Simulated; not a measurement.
# Os2, BLYP: a self-consistent calculation at fixed positions

Program: an electronic-structure code (development build), plane waves with its own PAW datasets. The cell is a known structure type with other elements put in, at an estimated volume. It was generated, and needn't be a real material.

## Input

Lengths are in Å, energies in eV and positions fractional. Keys for the starting density, mixing and convergence are left out.

```yaml
crystal:
  lattice:
    - [0.0, 2.62899261, 2.62899261]
    - [2.62899261, 0.0, 2.62899261]
    - [2.62899261, 2.62899261, 0.0]
  atoms:
    - { symbol: Os, position: [0.0, 0.0, 0.0] }
    - { symbol: Os, position: [0.25, 0.25, 0.25] }
kpoints:
  mp_grid: { grid: [6, 6, 6], shift: [0.0, 0.0, 0.0] }
magnetization:
  spin_polarized: false
scf:
  occupations: { method: fermi_dirac }
  lower_state_search: "off"
hamiltonian:
  pseudopotentials: { kind: paw }
  xc: blyp
basis:
  ecutwfc: 420
```

## Result

- Free energy: -22816.1377 eV per cell, -11408.0689 eV per atom (its zero depends on the PAW datasets)
- Energy extrapolated to zero smearing: -22816.1064 eV per cell
- Valence electrons: 32
- k-points at the start of the run: 16
- Spin: not polarised

Electrons near each atom are the smooth valence density's integral over a sphere (radii in Å: Os 1.40). The spheres may overlap, only waves up to 11 Å⁻¹ are summed, and the values aren't ionic charges.

| Atom | Electrons |
|---|---|
| Os 1 | 15.79 |
| Os 2 | 15.79 |

Long-wave Fourier components of the smooth valence density, as its integral over the cell times exp(-iG·r), in electrons:

| h k l | d, Å | Re | Im |
|---|---|---|---|
| 0 0 1 | 3.036 | 9.21 | -9.21 |
| 0 1 0 | 3.036 | 9.21 | -9.21 |
| 1 0 0 | 3.036 | 9.21 | -9.21 |
| 1 1 1 | 3.036 | 9.21 | 9.21 |
| 1 2 1 | 1.859 | 8.87 | 0.00 |
| 2 1 1 | 1.859 | 8.87 | 0.00 |
| 0 1 -1 | 1.859 | 8.87 | 0.00 |
| 1 0 -1 | 1.859 | 8.87 | 0.00 |
| 1 1 2 | 1.859 | 8.87 | 0.00 |
| 1 -1 0 | 1.859 | 8.87 | 0.00 |
| 0 1 2 | 1.585 | 2.95 | 2.95 |
| 0 2 1 | 1.585 | 2.95 | 2.95 |
| 1 0 2 | 1.585 | 2.95 | 2.95 |
| 1 1 -1 | 1.585 | 2.95 | -2.95 |

This state isn't known to be the ground state.
